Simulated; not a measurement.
# Lu2Cl2O2, a composed functional: a self-consistent calculation at fixed positions

Program: an electronic-structure code (development build), plane waves with its own PAW datasets. The cell is a known structure type with other elements put in, at an estimated volume. It was generated, and needn't be a real material.

## Input

Lengths are in Å, energies in eV and positions fractional. Keys for the starting density, mixing and convergence are left out.

```yaml
crystal:
  lattice:
    - [3.712894, 0.0, 0.0]
    - [0.0, 3.712894, 0.0]
    - [0.0, 0.0, 8.23926]
  atoms:
    - { symbol: Lu, position: [0.75, 0.75, 0.36724] }
    - { symbol: Lu, position: [0.25, 0.25, 0.63276] }
    - { symbol: Cl, position: [0.25, 0.25, 0.1718] }
    - { symbol: Cl, position: [0.75, 0.75, 0.8282] }
    - { symbol: O, position: [0.75, 0.25, 0.5] }
    - { symbol: O, position: [0.25, 0.75, 0.5] }
kpoints:
  mp_grid: { grid: [3, 3, 1], shift: [0, 0, 0] }
magnetization:
  spin_polarized: false
scf:
  occupations: { method: cold, width: 0.1177 }
hamiltonian:
  pseudopotentials: { kind: paw }
  xc:
    exchange: pbe
    correlation: pbe
    exx: [{ coeff: 0.212, omega: 1.183 }, { coeff: 0.113 }]
basis:
  ecutwfc: 420
```

## Result

The hybrid ran on the mesh above. Its free energy and density were then corrected to a 5×5×3 mesh, by adding the change that a PBE run showed between the two meshes.

- Free energy: -32769.8079 eV per cell, -5461.6346 eV per atom (its zero depends on the PAW datasets)
- Valence electrons: 76
- k-points at the start of the run: 3
- Spin: not polarised

Electrons near each atom are the smooth valence density's integral over a sphere (radii in Å: Lu 1.40, Cl 1.28, O 0.95). The spheres may overlap, only waves up to 11 Å⁻¹ are summed, and the values aren't ionic charges.

| Atom | Electrons |
|---|---|
| Lu 1 | 23.09 |
| Lu 2 | 23.09 |
| Cl 3 | 6.21 |
| Cl 4 | 6.21 |
| O 5 | 5.87 |
| O 6 | 5.87 |

Long-wave Fourier components of the smooth valence density, as the integral over the cell of the density times exp(-iG·r), in electrons:

| h k l | d, Å | Re | Im |
|---|---|---|---|
| 0 0 1 | 8.239 | -37.0 | 0.00 |
| 0 0 2 | 4.120 | 1.44 | 0.00 |
| 0 1 1 | 3.385 | 19.7 | 0.00 |
| 0 1 -1 | 3.385 | -19.7 | 0.00 |
| 1 0 1 | 3.385 | 19.7 | 0.00 |
| 1 0 -1 | 3.385 | -19.7 | 0.00 |
| 0 1 2 | 2.758 | -37.7 | 0.00 |
| 0 1 -2 | 2.758 | 37.7 | 0.00 |
| 1 0 2 | 2.758 | -37.7 | 0.00 |
| 1 0 -2 | 2.758 | 37.7 | 0.00 |
| 0 0 3 | 2.746 | 11.6 | 0.00 |
| 1 1 0 | 2.625 | -28.9 | 0.00 |
| 1 -1 0 | 2.625 | 28.9 | 0.00 |
| 1 1 1 | 2.502 | 10.2 | 0.00 |

This state isn't known to be the ground state.
